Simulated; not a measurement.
# VTe, PBE: a self-consistent calculation at fixed positions

Program: an electronic-structure code (development build), plane waves with its own PAW datasets. The cell is a known structure type with other elements put in, then strained and with its atoms displaced. It was generated, and needn't be a real material.

## Input

Lengths are in Å, energies in eV and positions fractional. Keys for the starting density, mixing and convergence are left out.

```yaml
crystal:
  lattice:
    - [0.037616, 2.68634, 2.81256]
    - [2.767466, 0.023605, 2.826571]
    - [2.788827, 2.721712, 0.002244]
  atoms:
    - { symbol: V, position: [0.999564, 0.970283, 0.003714] }
    - { symbol: Te, position: [0.505524, 0.469975, 0.519773] }
kpoints:
  mp_grid: { grid: [6, 6, 6], shift: [0.5, 0.5, 0.5] }
magnetization:
  spin_polarized: false
scf:
  occupations: { method: fermi_dirac }
  lower_state_search: "off"
hamiltonian:
  pseudopotentials: { kind: paw }
  xc: pbe
basis:
  ecutwfc: 420
```

## Result

- Free energy: -9891.6630 eV per cell, -4945.8315 eV per atom (its zero depends on the PAW datasets)
- Energy extrapolated to zero smearing: -9891.5774 eV per cell
- Valence electrons: 29
- k-points at the start of the run: 108
- Spin: not polarised

Electrons near each atom are the smooth valence density's integral over a sphere (radii in Å: V 1.40, Te 1.40). The spheres may overlap, only waves up to 11 Å⁻¹ are summed, and the values aren't ionic charges.

| Atom | Electrons |
|---|---|
| V 1 | 12.07 |
| Te 2 | 14.32 |

Long-wave Fourier components of the smooth valence density, as the integral over the cell of the density times exp(-iG·r), in electrons:

| h k l | d, Å | Re | Im |
|---|---|---|---|
| 1 1 1 | 3.206 | -1.31 | 1.18 |
| 0 0 1 | 3.203 | -1.12 | 1.05 |
| 0 1 0 | 3.168 | -1.14 | -0.24 |
| 1 0 0 | 3.147 | -1.14 | 0.37 |
| 1 1 0 | 2.818 | 16.6 | 2.86 |
| 0 1 1 | 2.759 | 16.4 | 1.84 |
| 1 0 1 | 2.692 | 16.0 | -1.48 |
| 1 2 1 | 1.977 | 11.1 | 3.25 |
| 1 0 -1 | 1.966 | 11.5 | 0.67 |
| 0 1 -1 | 1.951 | 11.0 | 2.94 |
| 1 1 2 | 1.948 | 11.2 | 0.25 |
| 2 1 1 | 1.942 | 11.2 | 0.91 |
| 1 -1 0 | 1.906 | 10.8 | -2.23 |
| 2 2 1 | 1.693 | -0.25 | 0.78 |

This state isn't known to be the ground state.
